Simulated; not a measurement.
# O4PrClBi2, PBE: a self-consistent calculation at fixed positions

Program: an electronic-structure code (development build), plane waves with its own PAW datasets. The cell is strained, with displaced atoms. It was generated, and needn't be a real material.

## Input

Lengths are in Å, energies in eV and positions fractional. Keys for the starting density, mixing and convergence are left out.

```yaml
crystal:
  lattice:
    - [3.874046, -0.098136, -0.036694]
    - [-0.098136, 3.912109, 0.058048]
    - [-0.084299, 0.133358, 9.142052]
  atoms:
    - { symbol: O, position: [0.544047, 0.992643, 0.853809] }
    - { symbol: O, position: [0.986279, 0.59769, 0.84197] }
    - { symbol: O, position: [0.514412, 0.006843, 0.16854] }
    - { symbol: O, position: [0.017937, 0.460109, 0.157682] }
    - { symbol: Pr, position: [0.971141, 0.035984, 0.989641] }
    - { symbol: Cl, position: [0.044443, 0.025971, 0.501661] }
    - { symbol: Bi, position: [0.541138, 0.478728, 0.657656] }
    - { symbol: Bi, position: [0.561796, 0.452707, 0.282127] }
kpoints:
  mp_grid: { grid: [5, 5, 2], shift: [0.5, 0.5, 0.0] }
magnetization:
  spin_polarized: false
scf:
  occupations: { method: fermi_dirac }
  lower_state_search: "off"
hamiltonian:
  pseudopotentials: { kind: paw }
  xc: pbe
basis:
  ecutwfc: 420
```

## Result

- Free energy: -35079.3723 eV per cell, -4384.9215 eV per atom (its zero depends on the PAW datasets)
- Energy extrapolated to zero smearing: -35079.1735 eV per cell
- Valence electrons: 74
- k-points at the start of the run: 26
- Spin: not polarised

Electrons near each atom are the smooth valence density's integral over a sphere (radii in Å: O 0.95, Pr 1.40, Cl 1.28, Bi 1.40). The spheres may overlap, only waves up to 11 Å⁻¹ are summed, and the values aren't ionic charges.

| Atom | Electrons |
|---|---|
| O 1 | 5.62 |
| O 2 | 5.57 |
| O 3 | 5.69 |
| O 4 | 5.68 |
| Pr 5 | 10.61 |
| Cl 6 | 6.20 |
| Bi 7 | 12.51 |
| Bi 8 | 12.86 |

Long-wave Fourier components of the smooth valence density, as the integral over the cell of the density times exp(-iG·r), in electrons:

| h k l | d, Å | Re | Im |
|---|---|---|---|
| 0 0 1 | 9.138 | 7.71 | -1.55 |
| 0 0 2 | 4.569 | -9.09 | -3.98 |
| 0 1 0 | 3.907 | -6.02 | -4.92 |
| 1 0 0 | 3.870 | -6.43 | 7.97 |
| 0 1 1 | 3.630 | 4.74 | 3.00 |
| 1 0 -1 | 3.586 | 9.58 | -0.53 |
| 0 1 -1 | 3.556 | 15.2 | -0.42 |
| 1 0 1 | 3.541 | 9.21 | 3.33 |
| 0 0 3 | 3.046 | -3.47 | 11.0 |
| 0 1 2 | 3.013 | 14.9 | 5.92 |
| 1 0 -2 | 2.979 | 19.3 | -8.09 |
| 0 1 -2 | 2.928 | 21.5 | -5.56 |
| 1 0 2 | 2.928 | 16.6 | 0.32 |
| 1 -1 0 | 2.821 | 4.54 | -5.43 |

This state isn't known to be the ground state. Spin polarisation was switched off, and a magnetic state may lie much lower.
